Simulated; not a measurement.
# Rb3Cl6Sc, r2SCAN: a self-consistent calculation at fixed positions

Program: an electronic-structure code (development build), plane waves with its own PAW datasets. The cell is strained, with displaced atoms. It was generated, and needn't be a real material.

## Input

Lengths are in Å, energies in eV and positions fractional. Keys for the starting density, mixing and convergence are left out.

```yaml
crystal:
  lattice:
    - [-0.055545, 5.550319, 4.999218]
    - [5.717301, -0.113342, 5.057016]
    - [5.678748, 5.569563, -0.074789]
  atoms:
    - { symbol: Rb, position: [0.253204, 0.260195, 0.277782] }
    - { symbol: Rb, position: [0.677246, 0.794044, 0.77979] }
    - { symbol: Rb, position: [0.494041, 0.513994, 0.48124] }
    - { symbol: Cl, position: [0.213808, 0.778926, 0.779238] }
    - { symbol: Cl, position: [0.803825, 0.212797, 0.737736] }
    - { symbol: Cl, position: [0.760624, 0.21901, 0.249658] }
    - { symbol: Cl, position: [0.276508, 0.748528, 0.216435] }
    - { symbol: Cl, position: [0.784614, 0.758031, 0.214234] }
    - { symbol: Cl, position: [0.270992, 0.249529, 0.752065] }
    - { symbol: Sc, position: [0.993841, 0.971372, 0.004519] }
kpoints:
  mp_grid: { grid: [3, 3, 3], shift: [0.0, 0.0, 0.5] }
magnetization:
  spin_polarized: false
scf:
  occupations: { method: fermi_dirac }
  lower_state_search: "off"
hamiltonian:
  pseudopotentials: { kind: paw }
  xc: r2scan
basis:
  ecutwfc: 500
```

## Result

- Free energy: -18496.7377 eV per cell, -1849.6738 eV per atom (its zero depends on the PAW datasets)
- Energy extrapolated to zero smearing: -18496.7377 eV per cell
- Valence electrons: 80
- k-points at the start of the run: 14
- Spin: not polarised

Electrons near each atom are the smooth valence density's integral over a sphere (radii in Å: Rb 1.40, Cl 1.28, Sc 1.40). The spheres may overlap, only waves up to 11 Å⁻¹ are summed, and the values aren't ionic charges.

| Atom | Electrons |
|---|---|
| Rb 1 | 7.43 |
| Rb 2 | 7.44 |
| Rb 3 | 7.66 |
| Cl 4 | 6.27 |
| Cl 5 | 6.23 |
| Cl 6 | 6.21 |
| Cl 7 | 6.26 |
| Cl 8 | 6.39 |
| Cl 9 | 6.29 |
| Sc 10 | 9.60 |

Long-wave Fourier components of the smooth valence density, as its integral over the cell times exp(-iG·r), in electrons:

| h k l | d, Å | Re | Im |
|---|---|---|---|
| 0 1 0 | 6.367 | 7.31 | 2.01 |
| 0 0 1 | 6.316 | 5.44 | -0.88 |
| 1 0 0 | 6.272 | 1.91 | -0.94 |
| 1 1 1 | 6.194 | 5.04 | 0.84 |
| 0 1 1 | 5.725 | 14.8 | 11.3 |
| 1 0 1 | 5.615 | 14.3 | 0.99 |
| 1 1 0 | 5.064 | 13.4 | 2.64 |
| 1 -1 0 | 4.043 | 14.3 | 5.04 |
| 1 1 2 | 3.976 | 13.9 | -1.63 |
| 0 1 -1 | 3.808 | 13.9 | 2.85 |
| 1 0 -1 | 3.800 | 13.0 | 1.49 |
| 1 2 1 | 3.787 | 13.4 | 1.72 |
| 2 1 1 | 3.715 | 13.5 | 8.35 |
| 0 2 1 | 3.424 | -3.42 | 4.43 |

This state isn't known to be the ground state.
